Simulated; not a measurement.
# GeSrP2O8, LDA with spin-orbit coupling: a self-consistent calculation at fixed positions

Program: an electronic-structure code (development build), plane waves with its own PAW datasets. The cell is strained, with displaced atoms. It was generated, and needn't be a real material.

## Input

Lengths are in Å, energies in eV and positions fractional. Keys for the starting density, mixing and convergence are left out.

```yaml
crystal:
  lattice:
    - [3.958511, 2.597213, 0.015892]
    - [3.988152, -2.643199, 0.05461]
    - [0.460741, 0.052966, -7.368976]
  atoms:
    - { symbol: Ge, position: [0.99505, 0.00282, 0.002732] }
    - { symbol: Sr, position: [0.008084, 0.992939, 0.508533] }
    - { symbol: P, position: [0.37428, 0.361776, 0.793162] }
    - { symbol: P, position: [0.64033, 0.62921, 0.209766] }
    - { symbol: O, position: [0.240496, 0.227402, 0.959088] }
    - { symbol: O, position: [0.758931, 0.781581, 0.041437] }
    - { symbol: O, position: [0.302363, 0.311962, 0.601197] }
    - { symbol: O, position: [0.687651, 0.694669, 0.392143] }
    - { symbol: O, position: [0.718115, 0.241319, 0.815256] }
    - { symbol: O, position: [0.789437, 0.26567, 0.19409] }
    - { symbol: O, position: [0.273424, 0.756911, 0.193031] }
    - { symbol: O, position: [0.240077, 0.733947, 0.81142] }
kpoints:
  mp_grid: { grid: [4, 4, 3], shift: [0.5, 0.0, 0.5] }
magnetization:
  noncollinear: true
  spin_orbit: true
scf:
  occupations: { method: gaussian, width: 0.0137 }
hamiltonian:
  pseudopotentials: { kind: paw_fr }
  xc: lda
basis:
  ecutwfc: 420
```

## Result

- Free energy: -13562.8328 eV per cell, -1130.2361 eV per atom (its zero depends on the PAW datasets)
- Energy extrapolated to zero smearing: -13562.8328 eV per cell
- Valence electrons: 82
- k-points at the start of the run: 24
- Spin: spinor wavefunctions, with every site's spin moment under 0.01 μB

Electrons near each atom are the smooth valence density's integral over a sphere (radii in Å: Ge 1.40, Sr 1.40, P 1.39, O 0.95). The spheres may overlap, only waves up to 11 Å⁻¹ are summed, and the values aren't ionic charges.

| Atom | Electrons |
|---|---|
| Ge 1 | 14.22 |
| Sr 2 | 7.97 |
| P 3 | 9.25 |
| P 4 | 9.30 |
| O 5 | 5.86 |
| O 6 | 5.86 |
| O 7 | 5.84 |
| O 8 | 5.94 |
| O 9 | 5.93 |
| O 10 | 5.86 |
| O 11 | 5.83 |
| O 12 | 5.81 |

Long-wave Fourier components of the smooth valence density, as its integral over the cell times exp(-iG·r), in electrons:

| h k l | d, Å | Re | Im |
|---|---|---|---|
| 0 0 1 | 7.372 | 16.9 | -0.20 |
| 0 1 0 | 4.397 | 11.4 | 0.06 |
| 1 0 0 | 4.348 | 10.6 | -0.20 |
| 1 1 0 | 3.968 | 18.3 | -0.29 |
| 1 0 1 | 3.815 | 18.9 | -0.03 |
| 0 1 1 | 3.806 | 19.9 | -0.43 |
| 0 1 -1 | 3.748 | -3.16 | -0.69 |
| 0 0 2 | 3.686 | 8.92 | -0.17 |
| 1 0 -1 | 3.679 | -4.24 | 1.66 |
| 1 1 1 | 3.575 | -3.55 | 0.61 |
| 1 1 -1 | 3.418 | 19.3 | 0.07 |
| 1 0 2 | 2.871 | 11.9 | -2.04 |
| 0 1 2 | 2.849 | 13.3 | -1.18 |
| 0 1 -2 | 2.801 | 18.1 | 0.36 |

This state isn't known to be the ground state.
